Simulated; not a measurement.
# SnTl2As2Ca6, BLYP: a self-consistent calculation at fixed positions

Program: an electronic-structure code (development build), plane waves with its own PAW datasets. The cell is a slab in vacuum. It was generated, and needn't be a real material.

## Input

Lengths are in Å, energies in eV and positions fractional. Keys for the starting density, mixing and convergence are left out.

```yaml
crystal:
  lattice:
    - [10.153474, 0.0, 0.0]
    - [2.359079, -6.453498, 0.0]
    - [0.0, 0.0, 21.04072747]
  atoms:
    - { symbol: Sn, position: [0.194313, 0.148651, 0.5031392] }
    - { symbol: Tl, position: [0.697028, 0.888243, 0.56154364] }
    - { symbol: Tl, position: [0.701538, 0.388218, 0.4388086] }
    - { symbol: As, position: [0.020865, 0.732191, 0.4385636] }
    - { symbol: As, position: [0.370745, 0.549818, 0.55720626] }
    - { symbol: Ca, position: [0.009293, 0.516466, 0.52857117] }
    - { symbol: Ca, position: [0.974244, 0.018349, 0.5035995] }
    - { symbol: Ca, position: [0.793811, 0.803601, 0.40397843] }
    - { symbol: Ca, position: [0.386004, 0.777067, 0.47961359] }
    - { symbol: Ca, position: [0.420459, 0.26417, 0.49659106] }
    - { symbol: Ca, position: [0.598241, 0.480669, 0.59602157] }
kpoints:
  mp_grid: { grid: [2, 3, 1], shift: [0.0, 0.5, 0.0] }
magnetization:
  spin_polarized: false
scf:
  occupations: { method: fermi_dirac, width: 0.0853 }
  lower_state_search: "off"
hamiltonian:
  pseudopotentials: { kind: paw }
  xc: blyp
efield:
  axis: 3
  dipole_correction: true
basis:
  ecutwfc: 420
```

## Result

- Free energy: -49648.8198 eV per cell, -4513.5291 eV per atom (its zero depends on the PAW datasets)
- Energy extrapolated to zero smearing: -49648.6816 eV per cell
- Valence electrons: 130
- k-points at the start of the run: 4
- Spin: not polarised

Electrons near each atom are the smooth valence density's integral over a sphere (radii in Å: Sn 1.40, Tl 1.40, As 1.40, Ca 1.40). The spheres may overlap, only waves up to 11 Å⁻¹ are summed, and the values aren't ionic charges.

| Atom | Electrons |
|---|---|
| Sn 1 | 12.60 |
| Tl 2 | 11.28 |
| Tl 3 | 11.27 |
| As 4 | 14.52 |
| As 5 | 14.62 |
| Ca 6 | 8.72 |
| Ca 7 | 8.82 |
| Ca 8 | 8.67 |
| Ca 9 | 8.81 |
| Ca 10 | 8.88 |
| Ca 11 | 8.64 |

Long-wave Fourier components of the smooth valence density, as its integral over the cell times exp(-iG·r), in electrons:

| h k l | d, Å | Re | Im |
|---|---|---|---|
| 0 0 1 | 21.041 | -121 | 0.44 |
| 0 0 2 | 10.520 | 95.6 | -0.94 |
| 1 0 0 | 9.536 | -0.29 | 2.55 |
| 1 0 1 | 8.686 | 3.82 | -11.0 |
| 1 0 -1 | 8.686 | -5.01 | 12.4 |
| 1 0 2 | 7.066 | -4.75 | 10.7 |
| 1 0 -2 | 7.066 | 10.4 | -28.7 |
| 0 0 3 | 7.014 | -62.9 | 1.53 |
| 1 1 0 | 6.475 | 7.01 | 12.9 |
| 0 1 0 | 6.454 | -12.1 | 14.6 |
| 1 1 1 | 6.189 | -3.64 | -8.33 |
| 1 1 -1 | 6.189 | -8.76 | -14.3 |
| 0 1 1 | 6.170 | 14.1 | -17.0 |
| 0 1 -1 | 6.170 | 5.95 | -7.01 |

This state isn't known to be the ground state.
